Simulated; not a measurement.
# CuEuO2, PBEsol: a self-consistent calculation at fixed positions

Program: an electronic-structure code (development build), plane waves with its own PAW datasets. The cell is strained, with displaced atoms. It was generated, and needn't be a real material.

## Input

Lengths are in Å, energies in eV and positions fractional. Keys for the starting density, mixing and convergence are left out.

```yaml
crystal:
  lattice:
    - [1.887695, 3.221932, -0.06057]
    - [-1.795301, 3.168588, -0.093523]
    - [0.020856, -2.269627, 5.858264]
  atoms:
    - { symbol: Cu, position: [0.025116, 0.977338, 0.975467] }
    - { symbol: Eu, position: [0.493771, 0.523036, 0.49996] }
    - { symbol: O, position: [0.161108, 0.044011, 0.320577] }
    - { symbol: O, position: [0.890632, 0.89703, 0.69198] }
kpoints:
  mp_grid: { grid: [6, 6, 3], shift: [0.5, 0.0, 0.0] }
magnetization:
  spin_polarized: false
scf:
  occupations: { method: fermi_dirac }
  lower_state_search: "off"
hamiltonian:
  pseudopotentials: { kind: paw }
  xc: pbesol
basis:
  ecutwfc: 420
```

## Result

- Free energy: -16371.4608 eV per cell, -4092.8652 eV per atom (its zero depends on the PAW datasets)
- Energy extrapolated to zero smearing: -16371.0647 eV per cell
- Valence electrons: 48
- k-points at the start of the run: 54
- Spin: not polarised

Electrons near each atom are the smooth valence density's integral over a sphere (radii in Å: Cu 1.40, Eu 1.40, O 0.95). The spheres may overlap, only waves up to 11 Å⁻¹ are summed, and the values aren't ionic charges.

| Atom | Electrons |
|---|---|
| Cu 1 | 19.22 |
| Eu 2 | 14.84 |
| O 3 | 5.64 |
| O 4 | 5.77 |

Long-wave Fourier components of the smooth valence density, as its integral over the cell times exp(-iG·r), in electrons:

| h k l | d, Å | Re | Im |
|---|---|---|---|
| 0 0 1 | 5.801 | -1.25 | 2.85 |
| 1 0 0 | 3.172 | 10.6 | -3.72 |
| 1 1 -1 | 3.167 | 11.9 | -0.98 |
| 0 1 0 | 3.077 | 12.8 | 5.02 |
| 1 0 -1 | 3.037 | 27.5 | -4.57 |
| 0 1 -1 | 3.000 | 24.5 | -1.43 |
| 1 1 0 | 2.950 | 26.1 | -1.16 |
| 0 0 2 | 2.901 | 17.0 | 4.85 |
| 1 1 -2 | 2.635 | 14.2 | -5.97 |
| 1 0 1 | 2.584 | 14.3 | 1.83 |
| 0 1 1 | 2.504 | 14.7 | 1.86 |
| 0 1 -2 | 2.383 | -1.56 | -2.91 |
| 1 0 -2 | 2.377 | -3.52 | -5.45 |
| 1 1 1 | 2.297 | -1.83 | 2.62 |

This state isn't known to be the ground state.
